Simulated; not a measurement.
# Co8U4, PBE: a self-consistent calculation at fixed positions

Program: an electronic-structure code (development build), plane waves with its own PAW datasets. The cell matches entry 1525004 of the Crystallography Open Database, at 1.030 times its volume per atom.

## Input

Lengths are in Å, energies in eV and positions fractional. Keys for the starting density, mixing and convergence are left out.

```yaml
crystal:
  lattice:
    - [3.52425029, 3.52425029, 7.04850058]
    - [7.04850058, 3.52425029, 3.52425029]
    - [3.52425029, 7.04850058, 3.52425029]
  atoms:
    - { symbol: Co, position: [0.3125, 0.3125, 0.3125], spin: 3.0 }
    - { symbol: Co, position: [0.8125, 0.8125, 0.8125], spin: 3.0 }
    - { symbol: Co, position: [0.0625, 0.5625, 0.0625], spin: 3.0 }
    - { symbol: Co, position: [0.5625, 0.0625, 0.5625], spin: 3.0 }
    - { symbol: Co, position: [0.0625, 0.5625, 0.5625], spin: 3.0 }
    - { symbol: Co, position: [0.5625, 0.0625, 0.0625], spin: 3.0 }
    - { symbol: Co, position: [0.0625, 0.0625, 0.5625], spin: 3.0 }
    - { symbol: Co, position: [0.5625, 0.5625, 0.0625], spin: 3.0 }
    - { symbol: U, position: [0.0, 0.0, 0.0], spin: 2.0 }
    - { symbol: U, position: [0.5, 0.5, 0.5], spin: 2.0 }
    - { symbol: U, position: [0.125, 0.125, 0.125], spin: 2.0 }
    - { symbol: U, position: [0.625, 0.625, 0.625], spin: 2.0 }
kpoints:
  mp_grid: { grid: [4, 4, 4], shift: [0.5, 0.5, 0.5] }
magnetization:
  spin_polarized: true
scf:
  occupations: { method: fermi_dirac }
hamiltonian:
  pseudopotentials: { kind: paw }
  xc: pbe
basis:
  ecutwfc: 420
```

## Result

- Free energy: -97374.2755 eV per cell, -8114.5230 eV per atom (its zero depends on the PAW datasets)
- Energy extrapolated to zero smearing: -97373.9553 eV per cell
- Valence electrons: 192
- k-points at the start of the run: 10
- Spin: collinear
- Total spin moment of the cell: about -3.0 μB

Electrons near each atom are the smooth valence density's integral over a sphere (radii in Å: Co 1.39, U 1.40). The spheres may overlap, only waves up to 11 Å⁻¹ are summed, and the values aren't ionic charges. The spin moments are the program's own, from other spheres that don't overlap.

| Atom | Electrons | Spin moment, μB |
|---|---|---|
| Co 1 | 17.05 | 0.26 |
| Co 2 | 17.05 | 0.26 |
| Co 3 | 17.05 | 0.25 |
| Co 4 | 17.05 | 0.25 |
| Co 5 | 17.05 | 0.25 |
| Co 6 | 17.05 | 0.25 |
| Co 7 | 17.05 | 0.25 |
| Co 8 | 17.05 | 0.25 |
| U 9 | 11.06 | -1.05 |
| U 10 | 11.06 | -1.05 |
| U 11 | 11.06 | -1.05 |
| U 12 | 11.06 | -1.05 |

Long-wave Fourier components of the smooth valence density, as the integral over the cell of the density times exp(-iG·r), in electrons:

| h k l | d, Å | Re | Im |
|---|---|---|---|
| 1 1 0 | 4.069 | -24.1 | 24.1 |
| 0 1 1 | 4.069 | -24.1 | 24.1 |
| 1 0 1 | 4.069 | -24.1 | 24.1 |
| 2 2 2 | 4.069 | -24.1 | -24.1 |
| 0 1 -1 | 2.492 | 14.8 | 0.00 |
| 1 0 -1 | 2.492 | 14.8 | 0.00 |
| 2 3 3 | 2.492 | 14.8 | 0.00 |
| 3 2 3 | 2.492 | 14.8 | 0.00 |
| 1 -1 0 | 2.492 | 14.8 | 0.00 |
| 3 3 2 | 2.492 | 14.8 | 0.00 |
| 0 0 2 | 2.125 | 33.2 | -33.2 |
| 1 2 3 | 2.125 | 33.2 | 33.2 |
| 2 1 3 | 2.125 | 33.2 | 33.2 |
| 3 2 1 | 2.125 | 33.2 | 33.2 |

This state isn't known to be the ground state. An open f shell has many self-consistent states, and a run often ends in a higher one.
